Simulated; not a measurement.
# In4P4Ca2, PBE: a self-consistent calculation at fixed positions

Program: an electronic-structure code (development build), plane waves with its own PAW datasets. The cell is a known structure type with other elements put in, at an estimated volume. It was generated, and needn't be a real material.

## Input

Lengths are in Å, energies in eV and positions fractional. Keys for the starting density, mixing and convergence are left out.

```yaml
crystal:
  lattice:
    - [4.063642, 0.0, 0.0]
    - [-2.031821, 3.519221, 0.0]
    - [0.0, 0.0, 17.364669]
  atoms:
    - { symbol: In, position: [0.33333, 0.66667, 0.17198] }
    - { symbol: In, position: [0.66667, 0.33333, 0.67198] }
    - { symbol: In, position: [0.33333, 0.66667, 0.32802] }
    - { symbol: In, position: [0.66667, 0.33333, 0.82802] }
    - { symbol: P, position: [0.33333, 0.66667, 0.60362] }
    - { symbol: P, position: [0.66667, 0.33333, 0.10362] }
    - { symbol: P, position: [0.33333, 0.66667, 0.89638] }
    - { symbol: P, position: [0.66667, 0.33333, 0.39638] }
    - { symbol: Ca, position: [0.0, 0.0, 0.0] }
    - { symbol: Ca, position: [0.0, 0.0, 0.5] }
kpoints:
  mp_grid: { grid: [5, 5, 1], shift: [0.0, 0.0, 0.0] }
magnetization:
  spin_polarized: false
scf:
  occupations: { method: fermi_dirac, width: 0.0254 }
  lower_state_search: "off"
hamiltonian:
  pseudopotentials: { kind: paw }
  xc: pbe
basis:
  ecutwfc: 420
```

## Result

- Free energy: -29053.8231 eV per cell, -2905.3823 eV per atom (its zero depends on the PAW datasets)
- Energy extrapolated to zero smearing: -29053.8231 eV per cell
- Valence electrons: 92
- k-points at the start of the run: 5
- Spin: not polarised

Electrons near each atom are the smooth valence density's integral over a sphere (radii in Å: In 1.40, P 1.39, Ca 1.40). The spheres may overlap, only waves up to 11 Å⁻¹ are summed, and the values aren't ionic charges.

| Atom | Electrons |
|---|---|
| In 1 | 11.51 |
| In 2 | 11.51 |
| In 3 | 11.51 |
| In 4 | 11.51 |
| P 5 | 4.55 |
| P 6 | 4.55 |
| P 7 | 4.55 |
| P 8 | 4.55 |
| Ca 9 | 8.45 |
| Ca 10 | 8.45 |

Long-wave Fourier components of the smooth valence density, as its integral over the cell times exp(-iG·r), in electrons:

| h k l | d, Å | Re | Im |
|---|---|---|---|
| 0 0 2 | 8.682 | -3.80 | 0.00 |
| 0 0 4 | 4.341 | -11.1 | 0.00 |
| 0 1 0 | 3.519 | -9.57 | 0.00 |
| 1 0 0 | 3.519 | -9.57 | 0.00 |
| 1 -1 0 | 3.519 | -9.57 | 0.00 |
| 0 1 1 | 3.449 | 20.8 | 0.00 |
| 0 1 -1 | 3.449 | -20.8 | 0.00 |
| 1 0 1 | 3.449 | -20.8 | 0.00 |
| 1 0 -1 | 3.449 | 20.8 | 0.00 |
| 1 -1 1 | 3.449 | 20.8 | 0.00 |
| 1 -1 -1 | 3.449 | -20.8 | 0.00 |
| 0 1 2 | 3.261 | 19.9 | 0.00 |
| 0 1 -2 | 3.261 | 19.9 | 0.00 |
| 1 0 2 | 3.261 | 19.9 | 0.00 |

This state isn't known to be the ground state.
